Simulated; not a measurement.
# Pb2Ga4O8, PBE: a self-consistent calculation at fixed positions

Program: an electronic-structure code (development build), plane waves with its own PAW datasets. The cell matches entry 2101307 of the Crystallography Open Database, at 1.016 times its volume per atom.

## Input

Lengths are in Å, energies in eV and positions fractional. Keys for the starting density, mixing and convergence are left out.

```yaml
crystal:
  lattice:
    - [-8.620553, 0.0, 0.0]
    - [0.0, 0.0, 5.24773]
    - [0.0, 4.737031, 2.623865]
  atoms:
    - { symbol: Pb, position: [0.75, 0.9697, 0.0564] }
    - { symbol: Pb, position: [0.25, 0.0261, 0.9436] }
    - { symbol: Ga, position: [0.9476, 0.2871, 0.3452] }
    - { symbol: Ga, position: [0.0524, 0.6323, 0.6548] }
    - { symbol: Ga, position: [0.5524, 0.2871, 0.3452] }
    - { symbol: Ga, position: [0.4476, 0.6323, 0.6548] }
    - { symbol: O, position: [0.9405, 0.631, 0.3652] }
    - { symbol: O, position: [0.0595, 0.9962, 0.6348] }
    - { symbol: O, position: [0.5595, 0.631, 0.3652] }
    - { symbol: O, position: [0.4405, 0.9962, 0.6348] }
    - { symbol: O, position: [0.0, 0.3257, 0.0] }
    - { symbol: O, position: [0.5, 0.3257, 0.0] }
    - { symbol: O, position: [0.75, 0.1309, 0.3812] }
    - { symbol: O, position: [0.25, 0.5121, 0.6188] }
kpoints:
  mp_grid: { grid: [2, 4, 4], shift: [0.0, 0.0, 0.5] }
magnetization:
  spin_polarized: false
scf:
  occupations: { method: cold, width: 0.2472 }
  lower_state_search: "off"
hamiltonian:
  pseudopotentials: { kind: paw }
  xc: pbe
basis:
  ecutwfc: 420
```

## Result

- Free energy: -43487.5976 eV per cell, -3106.2570 eV per atom (its zero depends on the PAW datasets)
- Energy extrapolated to zero smearing: -43487.5976 eV per cell
- Valence electrons: 128
- k-points at the start of the run: 12
- Spin: not polarised

Electrons near each atom are the smooth valence density's integral over a sphere (radii in Å: Pb 1.40, Ga 1.40, O 0.95). The spheres may overlap, only waves up to 11 Å⁻¹ are summed, and the values aren't ionic charges.

| Atom | Electrons |
|---|---|
| Pb 1 | 11.86 |
| Pb 2 | 11.86 |
| Ga 3 | 13.28 |
| Ga 4 | 13.28 |
| Ga 5 | 13.28 |
| Ga 6 | 13.28 |
| O 7 | 5.72 |
| O 8 | 5.72 |
| O 9 | 5.72 |
| O 10 | 5.72 |
| O 11 | 5.73 |
| O 12 | 5.73 |
| O 13 | 5.74 |
| O 14 | 5.74 |

Long-wave Fourier components of the smooth valence density, as the integral over the cell of the density times exp(-iG·r), in electrons:

| h k l | d, Å | Re | Im |
|---|---|---|---|
| 0 0 1 | 4.737 | -16.3 | 0.00 |
| 0 1 0 | 4.591 | -2.31 | -9.71 |
| 0 1 1 | 4.591 | -2.31 | -9.71 |
| 2 0 0 | 4.310 | 28.9 | 0.00 |
| 1 0 1 | 4.152 | 30.5 | 0.00 |
| 1 0 -1 | 4.152 | -30.5 | 0.00 |
| 1 1 0 | 4.052 | 9.54 | 5.24 |
| 1 1 1 | 4.052 | -9.54 | -5.24 |
| 1 -1 0 | 4.052 | -9.54 | 5.24 |
| 1 -1 -1 | 4.052 | 9.54 | -5.24 |
| 2 0 1 | 3.188 | -24.0 | 0.00 |
| 2 0 -1 | 3.188 | -24.0 | 0.00 |
| 2 1 0 | 3.142 | -29.1 | -3.64 |
| 2 1 1 | 3.142 | -29.1 | -3.64 |

This state isn't known to be the ground state.
